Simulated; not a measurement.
# Rb2Cl6Ge, a composed functional: a self-consistent calculation at fixed positions

Program: an electronic-structure code (development build), plane waves with its own PAW datasets. The cell is a known structure type with other elements put in, at an estimated volume. It was generated, and needn't be a real material.

## Input

Lengths are in Å, energies in eV and positions fractional. Keys for the starting density, mixing and convergence are left out.

```yaml
crystal:
  lattice:
    - [6.781305, 0.0, 0.0]
    - [-3.390652, 5.872785, 0.0]
    - [0.0, 0.0, 5.581177]
  atoms:
    - { symbol: Rb, position: [0.3333, 0.6667, 0.695] }
    - { symbol: Rb, position: [0.6667, 0.3333, 0.305] }
    - { symbol: Cl, position: [0.144, 0.856, 0.213] }
    - { symbol: Cl, position: [0.144, 0.288, 0.213] }
    - { symbol: Cl, position: [0.712, 0.856, 0.213] }
    - { symbol: Cl, position: [0.856, 0.144, 0.787] }
    - { symbol: Cl, position: [0.288, 0.144, 0.787] }
    - { symbol: Cl, position: [0.856, 0.712, 0.787] }
    - { symbol: Ge, position: [0.0, 0.0, 0.0] }
kpoints:
  mp_grid: { grid: [2, 2, 2], shift: [0, 0, 0] }
magnetization:
  spin_polarized: false
scf:
  occupations: { method: gaussian, width: 0.0988 }
hamiltonian:
  pseudopotentials: { kind: paw }
  xc:
    exchange: pbe
    correlation: pbe
    exx: { coeff: 0.116, omega: 0.313 }
basis:
  ecutwfc: 420
```

## Result

The hybrid ran on the mesh above. Its free energy and density were then corrected to a 3×3×3 mesh, by adding the change that a PBE run showed between the two meshes.

- Free energy: -17319.8070 eV per cell, -1924.4230 eV per atom (its zero depends on the PAW datasets)
- Valence electrons: 74
- k-points at the start of the run: 6
- Spin: not polarised

Electrons near each atom are the smooth valence density's integral over a sphere (radii in Å: Rb 1.40, Cl 1.28, Ge 1.40). The spheres may overlap, only waves up to 11 Å⁻¹ are summed, and the values aren't ionic charges.

| Atom | Electrons |
|---|---|
| Rb 1 | 7.46 |
| Rb 2 | 7.46 |
| Cl 3 | 6.44 |
| Cl 4 | 6.44 |
| Cl 5 | 6.44 |
| Cl 6 | 6.44 |
| Cl 7 | 6.44 |
| Cl 8 | 6.44 |
| Ge 9 | 14.85 |

Long-wave Fourier components of the smooth valence density, as the integral over the cell of the density times exp(-iG·r), in electrons:

| h k l | d, Å | Re | Im |
|---|---|---|---|
| 0 1 0 | 5.873 | 17.1 | 0.00 |
| 1 0 0 | 5.873 | 17.1 | 0.00 |
| 1 -1 0 | 5.873 | 17.1 | 0.00 |
| 0 0 1 | 5.581 | 15.6 | 0.00 |
| 0 1 1 | 4.046 | 11.4 | 0.00 |
| 0 1 -1 | 4.046 | 18.5 | 0.00 |
| 1 0 1 | 4.046 | 18.5 | 0.00 |
| 1 0 -1 | 4.046 | 11.4 | 0.00 |
| 1 -1 1 | 4.046 | 11.4 | 0.00 |
| 1 -1 -1 | 4.046 | 18.5 | 0.00 |
| 1 1 0 | 3.391 | 12.9 | 0.00 |
| 2 -1 0 | 3.391 | 12.9 | 0.00 |
| 1 -2 0 | 3.391 | 12.9 | 0.00 |
| 0 2 0 | 2.936 | -3.99 | 0.00 |

This state isn't known to be the ground state.
